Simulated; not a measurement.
# PCuHfCo3NO3, r2SCAN: a self-consistent calculation at fixed positions

Program: an electronic-structure code (development build), plane waves with its own PAW datasets. The cell is a stack of two films. It was generated, and needn't be a real material.

## Input

Lengths are in Å, energies in eV and positions fractional. Keys for the starting density, mixing and convergence are left out.

```yaml
crystal:
  lattice:
    - [3.792733, 0.034616, -0.025168]
    - [-0.052541, -5.768717, 0.008154]
    - [-0.044442, -0.009487, 6.6376]
  atoms:
    - { symbol: P, position: [0.035046, 0.141069, 0.102495] }
    - { symbol: Cu, position: [0.079969, 0.588327, 0.082693] }
    - { symbol: Hf, position: [0.008108, 0.979247, 0.439127] }
    - { symbol: Co, position: [0.016756, 0.468653, 0.67635] }
    - { symbol: Co, position: [0.574722, 0.181647, 0.867668] }
    - { symbol: Co, position: [0.556527, 0.708638, 0.891241] }
    - { symbol: "N", position: [0.534316, 0.4516, 0.688897] }
    - { symbol: O, position: [0.555799, 0.997926, 0.669616] }
    - { symbol: O, position: [0.114709, 0.701414, 0.871818] }
    - { symbol: O, position: [0.064655, 0.207077, 0.912971] }
kpoints:
  mp_grid: { grid: [5, 3, 3], shift: [0.5, 0.5, 0.0] }
magnetization:
  spin_polarized: false
scf:
  occupations: { method: fermi_dirac }
  lower_state_search: "off"
hamiltonian:
  pseudopotentials: { kind: paw }
  xc: r2scan
basis:
  ecutwfc: 500
```

## Result

- Free energy: -40595.8987 eV per cell, -4059.5899 eV per atom (its zero depends on the PAW datasets)
- Energy extrapolated to zero smearing: -40595.7663 eV per cell
- Valence electrons: 124
- k-points at the start of the run: 23
- Spin: not polarised

Electrons near each atom are the smooth valence density's integral over a sphere (radii in Å: P 1.39, Cu 1.40, Hf 1.40, Co 1.39, N 1.02, O 0.95). The spheres may overlap, only waves up to 11 Å⁻¹ are summed, and the values aren't ionic charges.

| Atom | Electrons |
|---|---|
| P 1 | 7.20 |
| Cu 2 | 19.76 |
| Hf 3 | 23.66 |
| Co 4 | 17.25 |
| Co 5 | 17.95 |
| Co 6 | 17.50 |
| N 7 | 4.84 |
| O 8 | 5.73 |
| O 9 | 6.09 |
| O 10 | 6.26 |

Long-wave Fourier components of the smooth valence density, as its integral over the cell times exp(-iG·r), in electrons:

| h k l | d, Å | Re | Im |
|---|---|---|---|
| 0 0 1 | 6.637 | 16.9 | 31.9 |
| 0 1 0 | 5.768 | -1.73 | 5.82 |
| 0 1 1 | 4.359 | -15.7 | -5.92 |
| 0 1 -1 | 4.348 | -30.5 | 18.2 |
| 1 0 0 | 3.792 | 24.1 | -2.14 |
| 0 0 2 | 3.319 | 11.7 | 15.1 |
| 1 0 -1 | 3.312 | -8.50 | 19.5 |
| 1 0 1 | 3.274 | -26.9 | -24.1 |
| 1 -1 0 | 3.195 | -12.9 | 4.56 |
| 1 1 0 | 3.142 | -1.61 | 13.0 |
| 1 -1 -1 | 2.893 | -17.0 | 20.5 |
| 0 2 0 | 2.884 | 14.8 | -23.4 |
| 0 1 2 | 2.880 | 13.0 | 39.4 |
| 0 1 -2 | 2.873 | 12.0 | -22.0 |

This state isn't known to be the ground state.
